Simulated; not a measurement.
# K2TiF6, a composed functional: a self-consistent calculation at fixed positions

Program: an electronic-structure code (development build), plane waves with its own PAW datasets. The cell is a slab in vacuum. It was generated, and needn't be a real material.

## Input

Lengths are in Å, energies in eV and positions fractional. Keys for the starting density, mixing and convergence are left out.

```yaml
crystal:
  lattice:
    - [4.807913, 0.0, 0.0]
    - [0.015066, 5.762421, 0.0]
    - [0.0, 0.0, 15.597249]
  atoms:
    - { symbol: K, position: [0.693482, 0.794556, 0.275152] }
    - { symbol: K, position: [0.311948, 0.758002, 0.054272] }
    - { symbol: Ti, position: [0.006845, 0.27244, 0.165855] }
    - { symbol: F, position: [0.232172, 0.516464, 0.212072] }
    - { symbol: F, position: [0.229525, 0.043623, 0.222043] }
    - { symbol: F, position: [0.224359, 0.262098, 0.058733] }
    - { symbol: F, position: [0.786857, 0.488803, 0.113042] }
    - { symbol: F, position: [0.780712, 0.027396, 0.11602] }
    - { symbol: F, position: [0.787057, 0.281764, 0.270727] }
kpoints:
  mp_grid: { grid: [4, 3, 1], shift: [0.5, 0.0, 0.0] }
magnetization:
  spin_polarized: false
scf:
  occupations: { method: fermi_dirac }
  lower_state_search: "off"
hamiltonian:
  pseudopotentials: { kind: paw }
  xc: { exchange: { rpw86: 0.32, rpbe: 0.68 }, correlation: vwn5 }
basis:
  ecutwfc: 420
```

## Result

- Free energy: -10608.2637 eV per cell, -1178.6960 eV per atom (its zero depends on the PAW datasets)
- Energy extrapolated to zero smearing: -10608.2637 eV per cell
- Valence electrons: 72
- k-points at the start of the run: 6
- Spin: not polarised

Electrons near each atom are the smooth valence density's integral over a sphere (radii in Å: K 1.40, Ti 1.40, F 0.96). The spheres may overlap, only waves up to 11 Å⁻¹ are summed, and the values aren't ionic charges.

| Atom | Electrons |
|---|---|
| K 1 | 7.79 |
| K 2 | 7.78 |
| Ti 3 | 11.90 |
| F 4 | 6.72 |
| F 5 | 6.72 |
| F 6 | 6.70 |
| F 7 | 6.74 |
| F 8 | 6.71 |
| F 9 | 6.70 |

Long-wave Fourier components of the smooth valence density, as its integral over the cell times exp(-iG·r), in electrons:

| h k l | d, Å | Re | Im |
|---|---|---|---|
| 0 0 1 | 15.597 | 31.7 | -53.9 |
| 0 0 2 | 7.799 | -19.0 | -33.9 |
| 0 1 0 | 5.762 | -1.13 | -11.7 |
| 0 1 1 | 5.405 | -11.6 | -5.22 |
| 0 1 -1 | 5.405 | 8.60 | -6.56 |
| 0 0 3 | 5.199 | -12.0 | 0.03 |
| 1 0 0 | 4.808 | 11.1 | -0.62 |
| 0 1 2 | 4.635 | -10.3 | 7.84 |
| 0 1 -2 | 4.635 | 9.58 | 3.30 |
| 1 0 1 | 4.595 | 9.09 | -16.6 |
| 1 0 -1 | 4.595 | 2.16 | 2.86 |
| 1 0 2 | 4.093 | -10.0 | -17.5 |
| 1 0 -2 | 4.093 | -1.19 | 2.62 |
| 0 0 4 | 3.899 | 4.34 | -6.10 |

This state isn't known to be the ground state.
